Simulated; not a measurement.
# As4S6Ti2N2Br2, a composed functional +U: a self-consistent calculation at fixed positions

Program: an electronic-structure code (development build), plane waves with its own PAW datasets. The cell is a stack of two films. It was generated, and needn't be a real material.

## Input

Lengths are in Å, energies in eV and positions fractional. Keys for the starting density, mixing and convergence are left out.

```yaml
crystal:
  lattice:
    - [3.756546, 0.004598, -0.019821]
    - [0.882983, -9.413743, 0.00654]
    - [-0.049055, -0.01109, 9.326748]
  atoms:
    - { symbol: As, position: [0.658803, 0.990595, 0.167498] }
    - { symbol: As, position: [0.085227, 0.125186, 0.454723] }
    - { symbol: As, position: [0.894647, 0.523079, 0.480233] }
    - { symbol: As, position: [0.844543, 0.595191, 0.132412] }
    - { symbol: S, position: [0.305122, 0.685641, 0.485194] }
    - { symbol: S, position: [0.437497, 0.435123, 0.13493] }
    - { symbol: S, position: [0.257061, 0.811317, 0.13873] }
    - { symbol: S, position: [0.502316, 0.304784, 0.482581] }
    - { symbol: S, position: [0.668611, 0.954907, 0.441651] }
    - { symbol: S, position: [0.078983, 0.163855, 0.173571] }
    - { symbol: Ti, position: [0.525019, 0.587236, 0.882029] }
    - { symbol: Ti, position: [0.01069, 0.421549, 0.716571] }
    - { symbol: "N", position: [0.516445, 0.457663, 0.716642] }
    - { symbol: "N", position: [0.010265, 0.560388, 0.883458] }
    - { symbol: Br, position: [0.512358, 0.837686, 0.713116] }
    - { symbol: Br, position: [0.022899, 0.179015, 0.88692] }
kpoints:
  mp_grid: { grid: [5, 2, 2], shift: [0.0, 0.0, 0.0] }
magnetization:
  spin_polarized: false
scf:
  occupations: { method: fermi_dirac }
  lower_state_search: "off"
hamiltonian:
  pseudopotentials: { kind: paw }
  xc: { exchange: { slater: 0.25, b88: 0.75 }, correlation: pbesol }
  hubbard:
    projectors: all-electron-ortho-atomic
    sites: [{ species: Ti, l: d, u_eff: 3.24 }]
basis:
  ecutwfc: 420
```

## Result

- Free energy: -36002.2151 eV per cell, -2250.1384 eV per atom (its zero depends on the PAW datasets)
- Energy extrapolated to zero smearing: -36002.1040 eV per cell
- Valence electrons: 144
- k-points at the start of the run: 12
- Spin: not polarised

Electrons near each atom are the smooth valence density's integral over a sphere (radii in Å: As 1.40, S 1.32, Ti 1.40, N 1.02, Br 1.40). The spheres may overlap, only waves up to 11 Å⁻¹ are summed, and the values aren't ionic charges.

| Atom | Electrons |
|---|---|
| As 1 | 13.86 |
| As 2 | 13.89 |
| As 3 | 14.04 |
| As 4 | 13.92 |
| S 5 | 5.15 |
| S 6 | 5.23 |
| S 7 | 5.22 |
| S 8 | 5.24 |
| S 9 | 5.21 |
| S 10 | 5.18 |
| Ti 11 | 11.61 |
| Ti 12 | 11.55 |
| N 13 | 4.99 |
| N 14 | 5.00 |
| Br 15 | 5.98 |
| Br 16 | 6.01 |

Eigenvalues of the Hubbard occupation matrices (for one spin):

- Ti 11 3d: 0.17 0.19 0.22 0.26 0.40
- Ti 12 3d: 0.17 0.18 0.22 0.29 0.40

Long-wave Fourier components of the smooth valence density, as its integral over the cell times exp(-iG·r), in electrons:

| h k l | d, Å | Re | Im |
|---|---|---|---|
| 0 1 0 | 9.415 | -22.9 | 1.16 |
| 0 0 1 | 9.326 | -5.58 | -7.98 |
| 0 1 1 | 6.634 | -1.53 | -11.2 |
| 0 1 -1 | 6.618 | -6.27 | 36.5 |
| 0 2 0 | 4.707 | 34.8 | -22.3 |
| 0 0 2 | 4.663 | 7.71 | -9.61 |
| 0 2 1 | 4.206 | -11.4 | -9.18 |
| 0 2 -1 | 4.198 | 13.3 | -0.81 |
| 0 1 2 | 4.183 | 5.02 | -4.90 |
| 0 1 -2 | 4.175 | -10.0 | -0.80 |
| 1 0 0 | 3.740 | 12.1 | 13.9 |
| 1 1 0 | 3.592 | -17.8 | -20.8 |
| 1 0 -1 | 3.485 | -20.9 | 8.32 |
| 1 0 1 | 3.459 | -2.40 | 4.29 |

This state isn't known to be the ground state.
